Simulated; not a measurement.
# MoZn, r2SCAN +U with spin-orbit coupling: a self-consistent calculation at fixed positions

Program: an electronic-structure code (development build), plane waves with its own PAW datasets. The cell is a crystal's, with a point defect. It was generated, and needn't be a real material.

## Input

Lengths are in Å, energies in eV and positions fractional. Keys for the starting density, mixing and convergence are left out.

```yaml
crystal:
  lattice:
    - [3.315744, 0.052035, -0.013536]
    - [0.052035, 3.205427, -0.014685]
    - [-0.013536, -0.014685, 3.321045]
  atoms:
    - { symbol: Mo, position: [0.928225, 0.996651, 0.970177] }
    - { symbol: Zn, position: [0.473125, 0.522727, 0.506502] }
kpoints:
  mp_grid: { grid: [5, 6, 5], shift: [0.5, 0.0, 0.5] }
magnetization:
  noncollinear: true
  spin_orbit: true
scf:
  occupations: { method: fermi_dirac }
hamiltonian:
  pseudopotentials: { kind: paw_fr }
  xc: r2scan
  hubbard:
    projectors: all-electron-ortho-atomic
    sites: [{ species: Mo, l: d, u: 5.87, j: 0.45 }]
basis:
  ecutwfc: 500
```

## Result

- Free energy: -8278.5047 eV per cell, -4139.2524 eV per atom (its zero depends on the PAW datasets)
- Energy extrapolated to zero smearing: -8278.4916 eV per cell
- Valence electrons: 26
- k-points at the start of the run: 76
- Spin: spinor wavefunctions, with every site's spin moment under 0.01 μB

Electrons near each atom are the smooth valence density's integral over a sphere (radii in Å: Mo 1.40, Zn 1.40). The spheres may overlap, only waves up to 11 Å⁻¹ are summed, and the values aren't ionic charges.

| Atom | Electrons |
|---|---|
| Mo 1 | 12.43 |
| Zn 2 | 11.34 |

Eigenvalues of the Hubbard occupation matrices (spin and orbital together):

- Mo 1 4d: 0.12 0.12 0.14 0.14 0.80 0.80 0.85 0.85 0.91 0.91

Long-wave Fourier components of the smooth valence density, as its integral over the cell times exp(-iG·r), in electrons:

| h k l | d, Å | Re | Im |
|---|---|---|---|
| 0 0 1 | 3.321 | -0.54 | 1.97 |
| 1 0 0 | 3.314 | -1.12 | 2.24 |
| 0 1 0 | 3.204 | -0.41 | 1.44 |
| 1 0 -1 | 2.355 | 12.6 | 3.00 |
| 1 1 0 | 2.341 | 12.3 | 2.78 |
| 1 0 1 | 2.337 | 11.7 | 4.27 |
| 0 1 -1 | 2.316 | 12.6 | -1.65 |
| 0 1 1 | 2.296 | 12.3 | -0.18 |
| 1 -1 0 | 2.268 | 11.5 | 4.36 |
| 1 1 -1 | 1.924 | -2.39 | 0.69 |
| 1 1 1 | 1.903 | -2.99 | 2.51 |
| 1 -1 1 | 1.873 | -2.52 | 0.73 |
| 1 -1 -1 | 1.872 | -1.82 | -1.13 |
| 0 0 2 | 1.660 | 8.16 | 0.64 |

A later search on this cell and these settings reached a lower state, so the state above isn't the ground state.
